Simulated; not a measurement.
# HoZr7O16, r2SCAN: a self-consistent calculation at fixed positions

Program: an electronic-structure code (development build), plane waves with its own PAW datasets. The cell is a crystal's, with a point defect. It was generated, and needn't be a real material.

## Input

Lengths are in Å, energies in eV and positions fractional. Keys for the starting density, mixing and convergence are left out.

```yaml
crystal:
  lattice:
    - [0.0, 5.07889379, 5.07889379]
    - [5.07889379, 0.0, 5.07889379]
    - [5.07889379, 5.07889379, 0.0]
  atoms:
    - { symbol: Ho, position: [0.0, 0.0, 0.0], spin: 4.0 }
    - { symbol: Zr, position: [0.0, 0.0, 0.5] }
    - { symbol: Zr, position: [0.0, 0.5, 0.0] }
    - { symbol: Zr, position: [0.0, 0.5, 0.5] }
    - { symbol: Zr, position: [0.5, 0.0, 0.0] }
    - { symbol: Zr, position: [0.5, 0.0, 0.5] }
    - { symbol: Zr, position: [0.5, 0.5, 0.0] }
    - { symbol: Zr, position: [0.5, 0.5, 0.5] }
    - { symbol: O, position: [0.12553339, 0.12553339, 0.12553339] }
    - { symbol: O, position: [0.12553339, 0.12553339, 0.62339983] }
    - { symbol: O, position: [0.12553339, 0.62339983, 0.12553339] }
    - { symbol: O, position: [0.125, 0.625, 0.625] }
    - { symbol: O, position: [0.62339983, 0.12553339, 0.12553339] }
    - { symbol: O, position: [0.625, 0.125, 0.625] }
    - { symbol: O, position: [0.625, 0.625, 0.125] }
    - { symbol: O, position: [0.625, 0.625, 0.625] }
    - { symbol: O, position: [0.375, 0.375, 0.375] }
    - { symbol: O, position: [0.375, 0.375, 0.875] }
    - { symbol: O, position: [0.375, 0.875, 0.375] }
    - { symbol: O, position: [0.37660017, 0.87446661, 0.87446661] }
    - { symbol: O, position: [0.875, 0.375, 0.375] }
    - { symbol: O, position: [0.87446661, 0.37660017, 0.87446661] }
    - { symbol: O, position: [0.87446661, 0.87446661, 0.37660017] }
    - { symbol: O, position: [0.87446661, 0.87446661, 0.87446661] }
kpoints:
  mp_grid: { grid: [3, 3, 3], shift: [0.0, 0.0, 0.0] }
magnetization:
  spin_polarized: true
scf:
  occupations: { method: fermi_dirac }
hamiltonian:
  pseudopotentials: { kind: paw }
  xc: r2scan
basis:
  ecutwfc: 500
total_charge: -1
```

## Result

- Free energy: -49826.4119 eV per cell, -2076.1005 eV per atom (its zero depends on the PAW datasets)
- Energy extrapolated to zero smearing: -49826.4119 eV per cell
- Valence electrons: 202
- k-points at the start of the run: 14 (the crystal's symmetry wasn't imposed)
- Spin: collinear

Electrons near each atom are the smooth valence density's integral over a sphere (radii in Å: Ho 1.40, Zr 1.40, O 0.95). The spheres may overlap, only waves up to 11 Å⁻¹ are summed, and the values aren't ionic charges. The spin moments are the program's own, from other spheres that don't overlap.

| Atom | Electrons | Spin moment, μB |
|---|---|---|
| Ho 1 | 19.36 | 3.91 |
| Zr 2 | 10.18 | 0.00 |
| Zr 3 | 10.18 | 0.00 |
| Zr 4 | 10.18 | 0.00 |
| Zr 5 | 10.18 | 0.00 |
| Zr 6 | 10.18 | 0.00 |
| Zr 7 | 10.18 | 0.00 |
| Zr 8 | 10.18 | 0.00 |
| O 9 | 5.86 | 0.01 |
| O 10 | 5.86 | 0.01 |
| O 11 | 5.86 | 0.01 |
| O 12 | 5.86 | 0.00 |
| O 13 | 5.86 | 0.01 |
| O 14 | 5.86 | 0.00 |
| O 15 | 5.86 | 0.00 |
| O 16 | 5.86 | 0.00 |
| O 17 | 5.86 | 0.00 |
| O 18 | 5.86 | 0.00 |
| O 19 | 5.86 | 0.00 |
| O 20 | 5.86 | 0.01 |
| O 21 | 5.86 | 0.00 |
| O 22 | 5.86 | 0.01 |
| O 23 | 5.86 | 0.01 |
| O 24 | 5.86 | 0.01 |

Long-wave Fourier components of the smooth valence density, as its integral over the cell times exp(-iG·r), in electrons:

| h k l | d, Å | Re | Im |
|---|---|---|---|
| 0 0 1 | 5.865 | 8.61 | 0.00 |
| 0 1 0 | 5.865 | 8.61 | 0.00 |
| 1 0 0 | 5.865 | 8.61 | 0.00 |
| 1 1 1 | 5.865 | 8.61 | 0.00 |
| 0 1 1 | 5.079 | 8.28 | 0.00 |
| 1 0 1 | 5.079 | 8.28 | 0.00 |
| 1 1 0 | 5.079 | 8.28 | 0.00 |
| 0 1 -1 | 3.591 | 8.15 | 0.00 |
| 1 0 -1 | 3.591 | 8.15 | 0.00 |
| 1 1 2 | 3.591 | 8.15 | 0.00 |
| 1 2 1 | 3.591 | 8.15 | 0.00 |
| 1 -1 0 | 3.591 | 8.15 | 0.00 |
| 2 1 1 | 3.591 | 8.15 | 0.00 |
| 0 1 2 | 3.063 | 7.66 | 0.00 |

This state isn't known to be the ground state. An open f shell has many self-consistent states, and a run often ends in a higher one.
